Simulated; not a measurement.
# Ce2Ag2Ge2, a composed functional: a self-consistent calculation at fixed positions

Program: an electronic-structure code (development build), plane waves with its own PAW datasets. The cell is strained, with displaced atoms. It was generated, and needn't be a real material.

## Input

Lengths are in Å, energies in eV and positions fractional. Keys for the starting density, mixing and convergence are left out.

```yaml
crystal:
  lattice:
    - [2.292613, 4.052022, 0.076863]
    - [-2.225985, 4.013555, -0.01348]
    - [0.153298, 0.062095, 7.458119]
  atoms:
    - { symbol: Ce, position: [0.994772, 0.061651, 0.244114] }
    - { symbol: Ce, position: [0.028463, 0.974651, 0.770784] }
    - { symbol: Ag, position: [0.350444, 0.320538, 0.034063] }
    - { symbol: Ag, position: [0.707471, 0.618263, 0.561548] }
    - { symbol: Ge, position: [0.263047, 0.353878, 0.475037] }
    - { symbol: Ge, position: [0.595971, 0.67971, 0.942956] }
kpoints:
  mp_grid: { grid: [3, 3, 1], shift: [0, 0, 0] }
magnetization:
  spin_polarized: false
scf:
  occupations: { method: fermi_dirac, width: 0.1315 }
hamiltonian:
  pseudopotentials: { kind: paw }
  xc: { exchange: pbesol, correlation: pbesol, exx: { coeff: 0.07 } }
basis:
  ecutwfc: 420
```

## Result

The hybrid ran on the mesh above. Its free energy and density were then corrected to a 5×5×3 mesh, by adding the change that a PBEsol run showed between the two meshes.

- Free energy: -36557.0058 eV per cell, -6092.8343 eV per atom (its zero depends on the PAW datasets)
- Valence electrons: 90
- k-points at the start of the run: 5
- Spin: not polarised

Electrons near each atom are the smooth valence density's integral over a sphere (radii in Å: Ce 1.40, Ag 1.40, Ge 1.40). The spheres may overlap, only waves up to 11 Å⁻¹ are summed, and the values aren't ionic charges.

| Atom | Electrons |
|---|---|
| Ce 1 | 9.29 |
| Ce 2 | 9.41 |
| Ag 3 | 18.26 |
| Ag 4 | 18.28 |
| Ge 5 | 13.08 |
| Ge 6 | 13.15 |

Long-wave Fourier components of the smooth valence density, as its integral over the cell times exp(-iG·r), in electrons:

| h k l | d, Å | Re | Im |
|---|---|---|---|
| 0 0 1 | 7.453 | 1.90 | 5.39 |
| 1 1 0 | 4.032 | -11.0 | -6.25 |
| 1 0 0 | 3.967 | -9.61 | -3.51 |
| 0 1 0 | 3.913 | -16.2 | -3.60 |
| 0 0 2 | 3.726 | 29.8 | -4.39 |
| 1 1 1 | 3.570 | 16.9 | 6.75 |
| 1 0 1 | 3.567 | -21.1 | -10.5 |
| 1 1 -1 | 3.523 | -3.65 | 6.65 |
| 0 1 -1 | 3.504 | 20.7 | -0.92 |
| 1 0 -1 | 3.441 | -0.93 | -4.88 |
| 0 1 1 | 3.426 | -7.14 | -6.56 |
| 1 0 2 | 2.777 | -18.9 | -4.24 |
| 1 1 2 | 2.758 | -22.8 | 6.06 |
| 0 1 -2 | 2.736 | -23.7 | -8.33 |

This state isn't known to be the ground state.
